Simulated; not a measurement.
# Bi2K6, a composed functional: a self-consistent calculation at fixed positions

Program: an electronic-structure code (development build), plane waves with its own PAW datasets. The cell is strained, with displaced atoms. It was generated, and needn't be a real material.

## Input

Lengths are in Å, energies in eV and positions fractional. Keys for the starting density, mixing and convergence are left out.

```yaml
crystal:
  lattice:
    - [3.326665, 5.366259, 0.121555]
    - [-3.214847, 5.301701, 0.207823]
    - [-0.152665, 0.336532, 10.519662]
  atoms:
    - { symbol: Bi, position: [0.364483, 0.30084, 0.2607] }
    - { symbol: Bi, position: [0.692692, 0.652828, 0.754213] }
    - { symbol: K, position: [0.002527, 0.042776, 0.243168] }
    - { symbol: K, position: [0.988631, 0.990634, 0.761376] }
    - { symbol: K, position: [0.324433, 0.36956, 0.583158] }
    - { symbol: K, position: [0.728059, 0.639726, 0.07946] }
    - { symbol: K, position: [0.320971, 0.35038, 0.915617] }
    - { symbol: K, position: [0.654703, 0.715363, 0.444446] }
kpoints:
  mp_grid: { grid: [3, 3, 2], shift: [0.5, 0.5, 0.0] }
magnetization:
  spin_polarized: false
scf:
  occupations: { method: fermi_dirac, width: 0.1403 }
  lower_state_search: "off"
hamiltonian:
  pseudopotentials: { kind: paw }
  xc:
    exchange: { pbe: { weight: 1.0, kappa: 0.855, mu: 0.2731 } }
    correlation: pbe
basis:
  ecutwfc: 420
```

## Result

- Free energy: -34290.5731 eV per cell, -4286.3216 eV per atom (its zero depends on the PAW datasets)
- Energy extrapolated to zero smearing: -34290.5459 eV per cell
- Valence electrons: 84
- k-points at the start of the run: 10
- Spin: not polarised

Electrons near each atom are the smooth valence density's integral over a sphere (radii in Å: Bi 1.40, K 1.40). The spheres may overlap, only waves up to 11 Å⁻¹ are summed, and the values aren't ionic charges.

| Atom | Electrons |
|---|---|
| Bi 1 | 12.88 |
| Bi 2 | 12.91 |
| K 3 | 7.84 |
| K 4 | 7.84 |
| K 5 | 7.84 |
| K 6 | 7.83 |
| K 7 | 7.83 |
| K 8 | 7.85 |

Long-wave Fourier components of the smooth valence density, as the integral over the cell of the density times exp(-iG·r), in electrons:

| h k l | d, Å | Re | Im |
|---|---|---|---|
| 0 0 1 | 10.501 | -0.18 | 1.53 |
| 1 0 0 | 5.627 | -9.79 | 2.90 |
| 0 1 0 | 5.519 | -12.3 | -1.62 |
| 1 1 0 | 5.325 | -14.8 | 1.85 |
| 0 0 2 | 5.251 | -22.2 | 1.34 |
| 0 1 1 | 5.004 | -14.1 | -5.81 |
| 1 0 1 | 4.978 | -5.04 | 3.85 |
| 1 0 -1 | 4.942 | 13.2 | -0.79 |
| 1 1 1 | 4.875 | 7.16 | -0.56 |
| 0 1 -1 | 4.775 | 11.6 | 3.45 |
| 1 1 -1 | 4.633 | -5.72 | -1.53 |
| 0 1 2 | 3.917 | -8.82 | 7.47 |
| 1 1 2 | 3.863 | -10.6 | -0.28 |
| 1 0 2 | 3.856 | -5.46 | -2.64 |

This state isn't known to be the ground state.
